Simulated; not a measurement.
# F5SnCu, r2SCAN with spin-orbit coupling: a self-consistent calculation at fixed positions

Program: an electronic-structure code (development build), plane waves with its own PAW datasets. The cell is a crystal's, with a point defect. It was generated, and needn't be a real material.

## Input

Lengths are in Å, energies in eV and positions fractional. Keys for the starting density, mixing and convergence are left out.

```yaml
crystal:
  lattice:
    - [3.026356, 1.54736, 4.356437]
    - [-2.34103, 4.707132, 0.041688]
    - [-2.646636, 1.555557, 4.448769]
  atoms:
    - { symbol: F, position: [0.749305, 0.23987, 0.126395] }
    - { symbol: F, position: [0.282098, 0.759666, 0.872262] }
    - { symbol: F, position: [0.727092, 0.621684, 0.500402] }
    - { symbol: F, position: [0.267167, 0.409515, 0.454642] }
    - { symbol: Sn, position: [0.491423, 0.521552, 0.998248] }
    - { symbol: Cu, position: [0.973602, 0.028577, 0.006147], spin: 1, spin_axis: [-0.48965, 0.28779, 0.82306] }
    - { symbol: F, position: [0.249421, 0.133765, 0.107309] }
kpoints:
  mp_grid: { grid: [4, 4, 5], shift: [0.5, 0.0, 0.0] }
magnetization:
  noncollinear: true
  spin_orbit: true
scf:
  occupations: { method: fermi_dirac, width: 0.0433 }
hamiltonian:
  pseudopotentials: { kind: paw_fr }
  xc: r2scan
basis:
  ecutwfc: 500
```

## Result

- Free energy: -16705.3940 eV per cell, -2386.4849 eV per atom (its zero depends on the PAW datasets)
- Energy extrapolated to zero smearing: -16705.3894 eV per cell
- Valence electrons: 68
- k-points at the start of the run: 80
- Spin: spinor wavefunctions
- Total spin moment of the cell: about (0.0, 0.0, 0.1) μB

Electrons near each atom are the smooth valence density's integral over a sphere (radii in Å: F 0.96, Sn 1.40, Cu 1.40). The spheres may overlap, only waves up to 11 Å⁻¹ are summed, and the values aren't ionic charges. The spin moments are the program's own, under a smooth weight round each atom that overlaps its neighbours', so an atom can show some of a neighbour's spin and they needn't add up to the total.

| Atom | Electrons | Spin moment (x, y, z), μB |
|---|---|---|
| F 1 | 6.76 | -0.02, 0.01, 0.03 |
| F 2 | 6.81 | 0.01, -0.01, -0.01 |
| F 3 | 6.68 | 0.01, -0.01, -0.02 |
| F 4 | 6.73 | 0.01, -0.01, -0.02 |
| Sn 5 | 12.66 | 0.05, -0.03, -0.08 |
| Cu 6 | 18.62 | -0.18, 0.10, 0.30 |
| F 7 | 6.73 | 0.00, 0.00, 0.01 |

Long-wave Fourier components of the smooth valence density, as its integral over the cell times exp(-iG·r), in electrons:

| h k l | d, Å | Re | Im |
|---|---|---|---|
| 1 0 0 | 4.721 | 2.99 | -4.16 |
| 0 1 0 | 4.435 | 1.07 | -5.32 |
| 1 0 1 | 4.404 | 10.0 | -4.37 |
| 0 1 1 | 4.381 | 6.54 | -8.36 |
| 0 0 1 | 4.046 | 26.9 | -6.12 |
| 1 1 1 | 3.826 | 36.5 | -2.29 |
| 1 -1 0 | 3.780 | 25.0 | 5.22 |
| 1 1 0 | 2.870 | 22.9 | -5.06 |
| 1 -1 -1 | 2.821 | 10.3 | 7.35 |
| 2 0 1 | 2.755 | 18.3 | 11.7 |
| 1 -1 1 | 2.707 | 7.76 | -0.31 |
| 1 1 2 | 2.698 | 10.8 | -0.35 |
| 0 2 1 | 2.628 | 7.13 | -10.8 |
| 1 0 -1 | 2.498 | 4.22 | -0.89 |

This state isn't known to be the ground state.
